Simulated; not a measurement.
# O8P2Hg4, PBEsol: a self-consistent calculation at fixed positions

Program: an electronic-structure code (development build), plane waves with its own PAW datasets. The cell is a known structure type with other elements put in, at an estimated volume. It was generated, and needn't be a real material.

## Input

Lengths are in Å, energies in eV and positions fractional. Keys for the starting density, mixing and convergence are left out.

```yaml
crystal:
  lattice:
    - [-3.267254, 5.243045, 0.0]
    - [3.267254, 0.0, 5.682934]
    - [3.267254, 5.243045, 0.0]
  atoms:
    - { symbol: O, position: [0.2911, 0.084, 0.1729] }
    - { symbol: O, position: [0.7929, 0.084, 0.2431] }
    - { symbol: O, position: [0.2431, 0.416, 0.7929] }
    - { symbol: O, position: [0.1729, 0.416, 0.2911] }
    - { symbol: O, position: [0.7089, 0.916, 0.8271] }
    - { symbol: O, position: [0.2071, 0.916, 0.7569] }
    - { symbol: O, position: [0.7569, 0.584, 0.2071] }
    - { symbol: O, position: [0.8271, 0.584, 0.7089] }
    - { symbol: P, position: [0.125, 0.25, 0.125] }
    - { symbol: P, position: [0.875, 0.75, 0.875] }
    - { symbol: Hg, position: [0.4472, 0.25, 0.4472] }
    - { symbol: Hg, position: [0.8028, 0.25, 0.8028] }
    - { symbol: Hg, position: [0.5528, 0.75, 0.5528] }
    - { symbol: Hg, position: [0.1972, 0.75, 0.1972] }
kpoints:
  mp_grid: { grid: [4, 3, 4], shift: [0.5, 0.0, 0.5] }
magnetization:
  spin_polarized: false
scf:
  occupations: { method: cold, width: 0.0163 }
  lower_state_search: "off"
hamiltonian:
  pseudopotentials: { kind: paw }
  xc: pbesol
basis:
  ecutwfc: 420
```

## Result

- Free energy: -60630.9733 eV per cell, -4330.7838 eV per atom (its zero depends on the PAW datasets)
- Energy extrapolated to zero smearing: -60630.9734 eV per cell
- Valence electrons: 138
- k-points at the start of the run: 16
- Spin: not polarised

Electrons near each atom are the smooth valence density's integral over a sphere (radii in Å: O 0.95, P 1.39, Hg 1.40). The spheres may overlap, only waves up to 11 Å⁻¹ are summed, and the values aren't ionic charges.

| Atom | Electrons |
|---|---|
| O 1 | 5.67 |
| O 2 | 5.67 |
| O 3 | 5.67 |
| O 4 | 5.67 |
| O 5 | 5.67 |
| O 6 | 5.67 |
| O 7 | 5.67 |
| O 8 | 5.67 |
| P 9 | 6.47 |
| P 10 | 6.47 |
| Hg 11 | 18.66 |
| Hg 12 | 18.67 |
| Hg 13 | 18.66 |
| Hg 14 | 18.67 |

Long-wave Fourier components of the smooth valence density, as its integral over the cell times exp(-iG·r), in electrons:

| h k l | d, Å | Re | Im |
|---|---|---|---|
| 0 0 1 | 4.984 | -10.4 | 0.00 |
| 0 1 1 | 4.984 | 10.4 | 0.00 |
| 1 0 0 | 4.984 | -10.4 | 0.00 |
| 1 -1 0 | 4.984 | -10.4 | 0.00 |
| 1 1 1 | 3.853 | 27.1 | 0.00 |
| 1 -1 1 | 3.853 | -27.1 | 0.00 |
| 0 1 -1 | 3.128 | -1.14 | 0.00 |
| 0 2 1 | 3.128 | 1.13 | 0.00 |
| 1 1 0 | 3.128 | 1.14 | 0.00 |
| 1 -2 0 | 3.128 | 1.13 | 0.00 |
| 1 0 2 | 2.975 | -39.1 | 0.00 |
| 1 1 2 | 2.975 | -39.1 | 0.00 |
| 2 0 1 | 2.975 | -39.1 | 0.00 |
| 2 -1 1 | 2.975 | 39.1 | 0.00 |

This state isn't known to be the ground state.
